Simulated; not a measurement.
# MgPEu3, PBE +U: a self-consistent calculation at fixed positions

Program: an electronic-structure code (development build), plane waves with its own PAW datasets. The cell is a known structure type with other elements put in, at an estimated volume. It was generated, and needn't be a real material.

## Input

Lengths are in Å, energies in eV and positions fractional. Keys for the starting density, mixing and convergence are left out.

```yaml
crystal:
  lattice:
    - [5.116333, 0.0, 0.0]
    - [0.0, 5.116333, 0.0]
    - [0.0, 0.0, 5.116333]
  atoms:
    - { symbol: Mg, position: [0.0, 0.0, 0.0] }
    - { symbol: P, position: [0.5, 0.5, 0.5] }
    - { symbol: Eu, position: [0.0, 0.5, 0.5] }
    - { symbol: Eu, position: [0.5, 0.0, 0.5] }
    - { symbol: Eu, position: [0.5, 0.5, 0.0] }
kpoints:
  mp_grid: { grid: [4, 4, 4], shift: [0.0, 0.0, 0.0] }
magnetization:
  spin_polarized: true
scf:
  occupations: { method: fermi_dirac }
hamiltonian:
  pseudopotentials: { kind: paw }
  xc: pbe
  hubbard: { projectors: atomic, sites: [{ species: Eu, l: f, u_eff: 4.09 }] }
basis:
  ecutwfc: 420
```

## Result

- Free energy: -28978.2112 eV per cell, -5795.6422 eV per atom (its zero depends on the PAW datasets)
- Energy extrapolated to zero smearing: -28978.1349 eV per cell
- Valence electrons: 66
- k-points at the start of the run: 10
- Spin: collinear
- Total spin moment of the cell: about 23.1 μB

Electrons near each atom are the smooth valence density's integral over a sphere (radii in Å: Mg 1.40, P 1.39, Eu 1.40). The spheres may overlap, only waves up to 11 Å⁻¹ are summed, and the values aren't ionic charges. The spin moments are the program's own, from other spheres that don't overlap.

| Atom | Electrons | Spin moment, μB |
|---|---|---|
| Mg 1 | 8.84 | 0.36 |
| P 2 | 5.24 | -0.09 |
| Eu 3 | 15.08 | 6.74 |
| Eu 4 | 15.08 | 6.74 |
| Eu 5 | 15.08 | 6.74 |

Long-wave Fourier components of the smooth valence density, as its integral over the cell times exp(-iG·r), in electrons:

| h k l | d, Å | Re | Im |
|---|---|---|---|
| 0 0 1 | 5.116 | -8.77 | 0.00 |
| 0 1 0 | 5.116 | -8.77 | 0.00 |
| 1 0 0 | 5.116 | -8.77 | 0.00 |
| 0 1 1 | 3.618 | -0.90 | 0.00 |
| 0 1 -1 | 3.618 | -0.90 | 0.00 |
| 1 0 1 | 3.618 | -0.90 | 0.00 |
| 1 0 -1 | 3.618 | -0.90 | 0.00 |
| 1 1 0 | 3.618 | -0.90 | 0.00 |
| 1 -1 0 | 3.618 | -0.90 | 0.00 |
| 1 1 1 | 2.954 | 34.1 | 0.00 |
| 1 1 -1 | 2.954 | 34.1 | 0.00 |
| 1 -1 1 | 2.954 | 34.1 | 0.00 |
| 1 -1 -1 | 2.954 | 34.1 | 0.00 |
| 0 0 2 | 2.558 | 32.9 | 0.00 |

This state isn't known to be the ground state.
